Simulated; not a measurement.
# S4In4, PBE: a self-consistent calculation at fixed positions

Program: an electronic-structure code (development build), plane waves with its own PAW datasets. The cell is a known structure type with other elements put in, then strained and with its atoms displaced. It was generated, and needn't be a real material.

## Input

Lengths are in Å, energies in eV and positions fractional. Keys for the starting density, mixing and convergence are left out.

```yaml
crystal:
  lattice:
    - [10.405643, -0.075005, -0.105979]
    - [-0.027974, 3.85848, 0.003227]
    - [0.168364, 0.002082, 4.330043]
  atoms:
    - { symbol: S, position: [0.174757, 0.477948, 0.481115] }
    - { symbol: S, position: [0.851208, 0.493652, 0.530309] }
    - { symbol: S, position: [0.332428, 0.983941, 0.006052] }
    - { symbol: S, position: [0.640043, 0.952369, 0.021969] }
    - { symbol: In, position: [0.37818, 0.488095, 0.619747] }
    - { symbol: In, position: [0.617398, 0.50725, 0.441035] }
    - { symbol: In, position: [0.106769, 0.016845, 0.930846] }
    - { symbol: In, position: [0.882941, 0.989252, 0.04783] }
kpoints:
  mp_grid: { grid: [2, 5, 4], shift: [0.5, 0.5, 0.0] }
magnetization:
  spin_polarized: false
scf:
  occupations: { method: fermi_dirac }
  lower_state_search: "off"
hamiltonian:
  pseudopotentials: { kind: paw }
  xc: pbe
basis:
  ecutwfc: 420
```

## Result

- Free energy: -26001.4620 eV per cell, -3250.1828 eV per atom (its zero depends on the PAW datasets)
- Energy extrapolated to zero smearing: -26001.4618 eV per cell
- Valence electrons: 76
- k-points at the start of the run: 20
- Spin: not polarised

Electrons near each atom are the smooth valence density's integral over a sphere (radii in Å: S 1.32, In 1.40). The spheres may overlap, only waves up to 11 Å⁻¹ are summed, and the values aren't ionic charges.

| Atom | Electrons |
|---|---|
| S 1 | 5.44 |
| S 2 | 5.29 |
| S 3 | 5.40 |
| S 4 | 5.32 |
| In 5 | 11.73 |
| In 6 | 11.53 |
| In 7 | 11.61 |
| In 8 | 11.53 |

Long-wave Fourier components of the smooth valence density, as its integral over the cell times exp(-iG·r), in electrons:

| h k l | d, Å | Re | Im |
|---|---|---|---|
| 1 0 0 | 10.401 | 0.29 | -0.70 |
| 2 0 0 | 5.200 | -2.38 | 0.37 |
| 0 0 1 | 4.332 | 1.89 | 3.90 |
| 1 0 1 | 4.040 | 26.4 | -0.88 |
| 1 0 -1 | 3.958 | 5.92 | 0.01 |
| 0 1 0 | 3.858 | -0.20 | 0.18 |
| 1 -1 0 | 3.635 | 21.1 | 1.65 |
| 1 1 0 | 3.600 | 16.0 | -0.77 |
| 3 0 0 | 3.467 | 1.86 | 2.83 |
| 2 0 1 | 3.376 | -1.96 | 2.08 |
| 2 0 -1 | 3.282 | 5.92 | 0.74 |
| 2 -1 0 | 3.120 | 2.01 | -0.26 |
| 2 1 0 | 3.077 | 1.93 | -0.63 |
| 0 1 1 | 2.883 | 36.4 | -0.77 |

This state isn't known to be the ground state.
